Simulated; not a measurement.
# Ni3Cr3P3, r2SCAN: a self-consistent calculation at fixed positions

Program: an electronic-structure code (development build), plane waves with its own PAW datasets. The cell is a known structure type with other elements put in, at an estimated volume. It was generated, and needn't be a real material.

## Input

Lengths are in Å, energies in eV and positions fractional. Keys for the starting density, mixing and convergence are left out.

```yaml
crystal:
  lattice:
    - [5.99412068, 0.0, 0.0]
    - [-2.99705983, 5.19106399, 0.0]
    - [0.0, 0.0, 3.58939925]
  atoms:
    - { symbol: Ni, position: [0.2515, 0.0, 0.0] }
    - { symbol: Ni, position: [0.7485, 0.7485, 0.0] }
    - { symbol: Ni, position: [0.0, 0.2515, 0.0] }
    - { symbol: Cr, position: [0.5729, 0.0, 0.5] }
    - { symbol: Cr, position: [0.4271, 0.4271, 0.5] }
    - { symbol: Cr, position: [0.0, 0.5729, 0.5] }
    - { symbol: P, position: [0.0, 0.0, 0.5] }
    - { symbol: P, position: [0.3333, 0.6667, 0.0] }
    - { symbol: P, position: [0.6667, 0.3333, 0.0] }
kpoints:
  mp_grid: { grid: [4, 4, 5], shift: [0.0, 0.0, 0.5] }
magnetization:
  spin_polarized: false
scf:
  occupations: { method: fermi_dirac, width: 0.0111 }
  lower_state_search: "off"
hamiltonian:
  pseudopotentials: { kind: paw }
  xc: r2scan
basis:
  ecutwfc: 500
```

## Result

- Free energy: -29963.7819 eV per cell, -3329.3091 eV per atom (its zero depends on the PAW datasets)
- Energy extrapolated to zero smearing: -29963.7796 eV per cell
- Valence electrons: 111
- k-points at the start of the run: 21
- Spin: not polarised

Electrons near each atom are the smooth valence density's integral over a sphere (radii in Å: Ni 1.38, Cr 1.40, P 1.39). The spheres may overlap, only waves up to 11 Å⁻¹ are summed, and the values aren't ionic charges.

| Atom | Electrons |
|---|---|
| Ni 1 | 18.17 |
| Ni 2 | 18.17 |
| Ni 3 | 18.17 |
| Cr 4 | 13.37 |
| Cr 5 | 13.37 |
| Cr 6 | 13.37 |
| P 7 | 5.04 |
| P 8 | 5.08 |
| P 9 | 5.08 |

Long-wave Fourier components of the smooth valence density, as the integral over the cell of the density times exp(-iG·r), in electrons:

| h k l | d, Å | Re | Im |
|---|---|---|---|
| 0 1 0 | 5.191 | 6.37 | 0.00 |
| 1 0 0 | 5.191 | 6.37 | 0.00 |
| 1 -1 0 | 5.191 | 6.37 | 0.00 |
| 0 0 1 | 3.589 | 15.2 | 0.00 |
| 1 1 0 | 2.997 | -19.8 | -11.8 |
| 2 -1 0 | 2.997 | -19.8 | 11.8 |
| 1 -2 0 | 2.997 | -19.8 | -11.8 |
| 0 1 1 | 2.952 | 17.2 | 0.00 |
| 0 1 -1 | 2.952 | 17.2 | 0.00 |
| 1 0 1 | 2.952 | 17.2 | 0.00 |
| 1 0 -1 | 2.952 | 17.2 | 0.00 |
| 1 -1 1 | 2.952 | 17.2 | 0.00 |
| 1 -1 -1 | 2.952 | 17.2 | 0.00 |
| 0 2 0 | 2.595 | 6.00 | 0.00 |

This state isn't known to be the ground state. Spin polarisation was switched off, and a magnetic state may lie much lower.
